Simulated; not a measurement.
# Ta2I4O2, PBE: a self-consistent calculation at fixed positions

Program: an electronic-structure code (development build), plane waves with its own PAW datasets. The cell is strained, with displaced atoms. It was generated, and needn't be a real material.

## Input

Lengths are in Å, energies in eV and positions fractional. Keys for the starting density, mixing and convergence are left out.

```yaml
crystal:
  lattice:
    - [-0.013674, 3.805726, 0.010653]
    - [7.550646, -1.929952, 0.056819]
    - [1.888834, -0.026851, -7.061804]
  atoms:
    - { symbol: Ta, position: [0.991551, 0.005374, 0.698139] }
    - { symbol: Ta, position: [0.996847, 0.0055, 0.288413] }
    - { symbol: I, position: [0.122035, 0.25833, 0.926573] }
    - { symbol: I, position: [0.907916, 0.75077, 0.069225] }
    - { symbol: I, position: [0.121781, 0.30308, 0.422208] }
    - { symbol: I, position: [0.858654, 0.690677, 0.573164] }
    - { symbol: O, position: [0.496838, 0.980975, 0.699748] }
    - { symbol: O, position: [0.50476, 0.992322, 0.293564] }
kpoints:
  mp_grid: { grid: [5, 3, 3], shift: [0.0, 0.0, 0.5] }
magnetization:
  spin_polarized: false
scf:
  occupations: { method: fermi_dirac }
  lower_state_search: "off"
hamiltonian:
  pseudopotentials: { kind: paw }
  xc: pbe
basis:
  ecutwfc: 420
```

## Result

- Free energy: -51055.8810 eV per cell, -6381.9851 eV per atom (its zero depends on the PAW datasets)
- Energy extrapolated to zero smearing: -51055.8798 eV per cell
- Valence electrons: 106
- k-points at the start of the run: 23
- Spin: not polarised

Electrons near each atom are the smooth valence density's integral over a sphere (radii in Å: Ta 1.40, I 1.40, O 0.95). The spheres may overlap, only waves up to 11 Å⁻¹ are summed, and the values aren't ionic charges.

| Atom | Electrons |
|---|---|
| Ta 1 | 11.68 |
| Ta 2 | 11.70 |
| I 3 | 15.16 |
| I 4 | 15.17 |
| I 5 | 15.25 |
| I 6 | 15.19 |
| O 7 | 5.81 |
| O 8 | 5.82 |

Long-wave Fourier components of the smooth valence density, as the integral over the cell of the density times exp(-iG·r), in electrons:

| h k l | d, Å | Re | Im |
|---|---|---|---|
| 0 1 0 | 7.304 | 22.7 | 0.07 |
| 0 0 1 | 7.077 | -9.18 | -0.36 |
| 0 1 1 | 5.870 | -1.07 | -0.76 |
| 0 1 -1 | 4.545 | -0.54 | 0.84 |
| 1 -1 0 | 3.688 | 31.1 | 1.59 |
| 1 0 0 | 3.678 | 40.3 | -0.08 |
| 0 2 0 | 3.652 | -15.9 | 1.16 |
| 0 2 1 | 3.638 | -6.72 | 1.65 |
| 0 1 2 | 3.553 | 9.96 | -1.04 |
| 0 0 2 | 3.538 | 6.96 | -0.67 |
| 1 -1 -1 | 3.366 | 0.57 | -2.48 |
| 1 0 1 | 3.343 | -0.60 | -3.60 |
| 1 0 -1 | 3.189 | 2.20 | -1.29 |
| 1 -1 1 | 3.182 | 2.61 | -0.91 |

This state isn't known to be the ground state.
